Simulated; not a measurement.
# As4YSr, PBE: a self-consistent calculation at fixed positions

Program: an electronic-structure code (development build), plane waves with its own PAW datasets. The cell is a known structure type with other elements put in, at an estimated volume. It was generated, and needn't be a real material.

## Input

Lengths are in Å, energies in eV and positions fractional. Keys for the starting density, mixing and convergence are left out.

```yaml
crystal:
  lattice:
    - [4.660909, 0.0, 0.0]
    - [-2.330455, 4.036467, 0.0]
    - [0.0, 0.0, 7.419362]
  atoms:
    - { symbol: As, position: [0.6667, 0.3333, 0.22249] }
    - { symbol: As, position: [0.6666, 0.3333, 0.77751] }
    - { symbol: As, position: [0.3333, 0.6667, 0.30839] }
    - { symbol: As, position: [0.3334, 0.6667, 0.69161] }
    - { symbol: "Y", position: [0.0, 0.0, 0.0] }
    - { symbol: Sr, position: [0.0, 0.0, 0.5] }
kpoints:
  mp_grid: { grid: [5, 5, 3], shift: [0.0, 0.0, 0.0] }
magnetization:
  spin_polarized: false
scf:
  occupations: { method: fermi_dirac }
  lower_state_search: "off"
hamiltonian:
  pseudopotentials: { kind: paw }
  xc: pbe
basis:
  ecutwfc: 420
```

## Result

- Free energy: -26819.8361 eV per cell, -4469.9727 eV per atom (its zero depends on the PAW datasets)
- Energy extrapolated to zero smearing: -26819.7874 eV per cell
- Valence electrons: 81
- k-points at the start of the run: 24
- Spin: not polarised

Electrons near each atom are the smooth valence density's integral over a sphere (radii in Å: As 1.40, Y 1.40, Sr 1.40). The spheres may overlap, only waves up to 11 Å⁻¹ are summed, and the values aren't ionic charges.

| Atom | Electrons |
|---|---|
| As 1 | 13.96 |
| As 2 | 13.96 |
| As 3 | 13.97 |
| As 4 | 13.97 |
| Y 5 | 8.74 |
| Sr 6 | 8.17 |

Long-wave Fourier components of the smooth valence density, as its integral over the cell times exp(-iG·r), in electrons:

| h k l | d, Å | Re | Im |
|---|---|---|---|
| 0 0 1 | 7.419 | -4.30 | 0.00 |
| 0 1 0 | 4.037 | -10.5 | -0.05 |
| 1 0 0 | 4.037 | -10.5 | 0.05 |
| 1 -1 0 | 4.037 | -10.5 | -0.05 |
| 0 0 2 | 3.710 | -26.0 | 0.00 |
| 0 1 1 | 3.546 | 2.68 | -10.1 |
| 0 1 -1 | 3.546 | 2.68 | -10.1 |
| 1 0 1 | 3.546 | 2.68 | 10.1 |
| 1 0 -1 | 3.546 | 2.68 | 10.2 |
| 1 -1 1 | 3.546 | 2.68 | -10.1 |
| 1 -1 -1 | 3.546 | 2.68 | -10.2 |
| 0 1 2 | 2.731 | 24.5 | 3.20 |
| 0 1 -2 | 2.731 | 24.5 | 3.20 |
| 1 0 2 | 2.731 | 24.5 | -3.20 |

This state isn't known to be the ground state.
